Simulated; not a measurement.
# Nd2Li2S4, PBE +U: a self-consistent calculation at fixed positions

Program: an electronic-structure code (development build), plane waves with its own PAW datasets. The cell is a known structure type with other elements put in, at an estimated volume. It was generated, and needn't be a real material.

## Input

Lengths are in Å, energies in eV and positions fractional. Keys for the starting density, mixing and convergence are left out.

```yaml
crystal:
  lattice:
    - [3.77599389, 0.0, 0.0]
    - [-1.88799695, 3.27010827, 0.0]
    - [0.0, -4.36013712, 12.84253131]
  atoms:
    - { symbol: Nd, position: [0.5, 0.0, 0.25], spin: 3.0 }
    - { symbol: Nd, position: [0.5, 0.0, 0.75], spin: -3.0 }
    - { symbol: Li, position: [0.0, 0.0, 0.0] }
    - { symbol: Li, position: [0.0, 0.0, 0.5] }
    - { symbol: S, position: [0.24146, 0.48292, 0.36219] }
    - { symbol: S, position: [0.24146, 0.48292, 0.86219] }
    - { symbol: S, position: [0.75854, 0.51708, 0.13781] }
    - { symbol: S, position: [0.75854, 0.51708, 0.63781] }
kpoints:
  mp_grid: { grid: [6, 6, 2], shift: [0.0, 0.0, 0.0] }
magnetization:
  spin_polarized: true
scf:
  occupations: { method: fermi_dirac }
hamiltonian:
  pseudopotentials: { kind: paw }
  xc: pbe
  hubbard:
    projectors: all-electron-ortho-atomic
    sites: [{ species: Nd, l: f, u_eff: 7.18 }]
basis:
  ecutwfc: 420
```

## Result

- Free energy: -18690.2835 eV per cell, -2336.2854 eV per atom (its zero depends on the PAW datasets)
- Energy extrapolated to zero smearing: -18690.2835 eV per cell
- Valence electrons: 58
- k-points at the start of the run: 40 (the crystal's symmetry wasn't imposed)
- Spin: collinear
- Total spin moment of the cell: about 0.0 μB

Electrons near each atom are the smooth valence density's integral over a sphere (radii in Å: Nd 1.40, Li 1.40, S 1.32). The spheres may overlap, only waves up to 11 Å⁻¹ are summed, and the values aren't ionic charges. The spin moments are the program's own, from other spheres that don't overlap.

| Atom | Electrons | Spin moment, μB |
|---|---|---|
| Nd 1 | 11.76 | 2.93 |
| Nd 2 | 11.76 | -2.93 |
| Li 3 | 2.44 | 0.00 |
| Li 4 | 2.44 | 0.00 |
| S 5 | 5.55 | -0.02 |
| S 6 | 5.55 | 0.02 |
| S 7 | 5.55 | -0.02 |
| S 8 | 5.55 | 0.02 |

Long-wave Fourier components of the smooth valence density, as its integral over the cell times exp(-iG·r), in electrons:

| h k l | d, Å | Re | Im |
|---|---|---|---|
| 0 0 2 | 6.421 | -21.2 | 0.00 |
| 0 1 -2 | 3.224 | -9.77 | 0.00 |
| 1 -1 0 | 3.224 | -9.77 | 0.00 |
| 1 0 0 | 3.224 | -9.77 | 0.00 |
| 0 0 4 | 3.211 | 6.52 | 0.00 |
| 0 1 0 | 3.096 | 5.92 | 0.00 |
| 1 -1 2 | 3.096 | 5.92 | 0.00 |
| 1 0 -2 | 3.096 | 5.92 | 0.00 |
| 1 -1 -2 | 2.705 | 23.4 | 0.00 |
| 1 0 2 | 2.705 | 23.4 | 0.00 |
| 0 1 -4 | 2.705 | 23.4 | 0.00 |
| 0 1 2 | 2.493 | -4.60 | 0.00 |
| 1 -1 4 | 2.493 | -4.60 | 0.00 |
| 1 0 -4 | 2.493 | -4.60 | 0.00 |

This state isn't known to be the ground state. An open f shell has many self-consistent states, and a run often ends in a higher one.
